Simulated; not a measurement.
# NaO3Fe2, r2SCAN: a self-consistent calculation at fixed positions

Program: an electronic-structure code (development build), plane waves with its own PAW datasets. The cell matches entry 1529899 of the Crystallography Open Database, at 1.036 times its volume per atom.

## Input

Lengths are in Å, energies in eV and positions fractional. Keys for the starting density, mixing and convergence are left out.

```yaml
crystal:
  lattice:
    - [3.08281892, 0.0, 0.0]
    - [-1.54140946, 2.6698001, 0.0]
    - [0.0, 0.0, 7.86943405]
  atoms:
    - { symbol: Na, position: [0.0, 0.0, 0.5] }
    - { symbol: O, position: [0.33333, 0.66667, 0.665] }
    - { symbol: O, position: [0.66667, 0.33333, 0.335] }
    - { symbol: O, position: [0.0, 0.0, 0.0] }
    - { symbol: Fe, position: [0.33333, 0.66667, 0.1647] }
    - { symbol: Fe, position: [0.66667, 0.33333, 0.8353] }
kpoints:
  mp_grid: { grid: [7, 7, 3], shift: [0.0, 0.0, 0.0] }
magnetization:
  spin_polarized: true
scf:
  occupations: { method: fermi_dirac }
hamiltonian:
  pseudopotentials: { kind: paw }
  xc: r2scan
basis:
  ecutwfc: 500
```

## Result

- Free energy: -12166.5118 eV per cell, -2027.7520 eV per atom (its zero depends on the PAW datasets)
- Energy extrapolated to zero smearing: -12166.4782 eV per cell
- Valence electrons: 59
- k-points at the start of the run: 74 (the crystal's symmetry wasn't imposed)
- Spin: collinear
- Total spin moment of the cell: about -9.0 μB

Electrons near each atom are the smooth valence density's integral over a sphere (radii in Å: Na 1.40, O 0.95, Fe 1.40). The spheres may overlap, only waves up to 11 Å⁻¹ are summed, and the values aren't ionic charges. The spin moments are the program's own, from other spheres that don't overlap.

| Atom | Electrons | Spin moment, μB |
|---|---|---|
| Na 1 | 8.86 | -0.01 |
| O 2 | 5.62 | -0.40 |
| O 3 | 5.62 | -0.40 |
| O 4 | 5.70 | -0.31 |
| Fe 5 | 15.12 | -3.77 |
| Fe 6 | 15.12 | -3.77 |

Long-wave Fourier components of the smooth valence density, as its integral over the cell times exp(-iG·r), in electrons:

| h k l | d, Å | Re | Im |
|---|---|---|---|
| 0 0 1 | 7.869 | 6.58 | 0.00 |
| 0 0 2 | 3.935 | -4.67 | 0.00 |
| 0 1 0 | 2.670 | -4.15 | 0.00 |
| 1 0 0 | 2.670 | -4.15 | 0.00 |
| 1 -1 0 | 2.670 | -4.15 | 0.00 |
| 0 0 3 | 2.623 | -14.8 | 0.00 |
| 0 1 1 | 2.528 | 3.75 | 0.00 |
| 0 1 -1 | 2.528 | -14.6 | 0.00 |
| 1 0 1 | 2.528 | -14.6 | 0.00 |
| 1 0 -1 | 2.528 | 3.75 | 0.00 |
| 1 -1 1 | 2.528 | 3.75 | 0.00 |
| 1 -1 -1 | 2.528 | -14.6 | 0.00 |
| 0 1 2 | 2.209 | 34.4 | 0.00 |
| 0 1 -2 | 2.209 | -3.94 | 0.00 |

This state isn't known to be the ground state.
